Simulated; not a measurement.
# CAs, a composed functional: a self-consistent calculation at fixed positions

Program: an electronic-structure code (development build), plane waves with its own PAW datasets. The cell is a known structure type with other elements put in, then strained and with its atoms displaced. It was generated, and needn't be a real material.

## Input

Lengths are in Å, energies in eV and positions fractional. Keys for the starting density, mixing and convergence are left out.

```yaml
crystal:
  lattice:
    - [0.001375, 2.613725, 2.622256]
    - [2.552892, 0.016798, 2.606833]
    - [2.57074, 2.616149, -0.001049]
  atoms:
    - { symbol: C, position: [0.078213, 0.901653, 0.030176] }
    - { symbol: As, position: [0.261658, 0.166248, 0.299508] }
kpoints:
  mp_grid: { grid: [6, 6, 6], shift: [0.0, 0.5, 0.0] }
magnetization:
  spin_polarized: false
scf:
  occupations: { method: fermi_dirac }
  lower_state_search: "off"
hamiltonian:
  pseudopotentials: { kind: paw }
  xc: { exchange: r2scan, correlation: pbesol }
basis:
  ecutwfc: 500
```

## Result

- Free energy: -5119.0692 eV per cell, -2559.5346 eV per atom (its zero depends on the PAW datasets)
- Energy extrapolated to zero smearing: -5119.0456 eV per cell
- Valence electrons: 19
- k-points at the start of the run: 108
- Spin: not polarised

Electrons near each atom are the smooth valence density's integral over a sphere (radii in Å: C 1.06, As 1.40). The spheres may overlap, only waves up to 11 Å⁻¹ are summed, and the values aren't ionic charges.

| Atom | Electrons |
|---|---|
| C 1 | 3.45 |
| As 2 | 13.93 |

Long-wave Fourier components of the smooth valence density, as its integral over the cell times exp(-iG·r), in electrons:

| h k l | d, Å | Re | Im |
|---|---|---|---|
| 0 0 1 | 3.004 | -0.76 | -9.93 |
| 1 1 1 | 3.002 | 0.93 | 9.72 |
| 1 0 0 | 2.999 | 1.30 | -11.0 |
| 0 1 0 | 2.976 | 6.88 | -7.23 |
| 1 1 0 | 2.615 | -6.25 | -3.72 |
| 1 0 1 | 2.607 | -6.90 | 2.21 |
| 0 1 1 | 2.561 | -7.03 | -1.14 |
| 2 1 1 | 1.851 | 7.34 | -0.02 |
| 0 1 -1 | 1.841 | 4.99 | 5.50 |
| 1 0 -1 | 1.836 | 7.17 | 1.28 |
| 1 1 2 | 1.834 | 7.28 | -1.32 |
| 1 2 1 | 1.824 | 5.80 | 4.45 |
| 1 -1 0 | 1.820 | 5.72 | -4.40 |
| 2 1 0 | 1.577 | -1.63 | 4.85 |

This state isn't known to be the ground state.
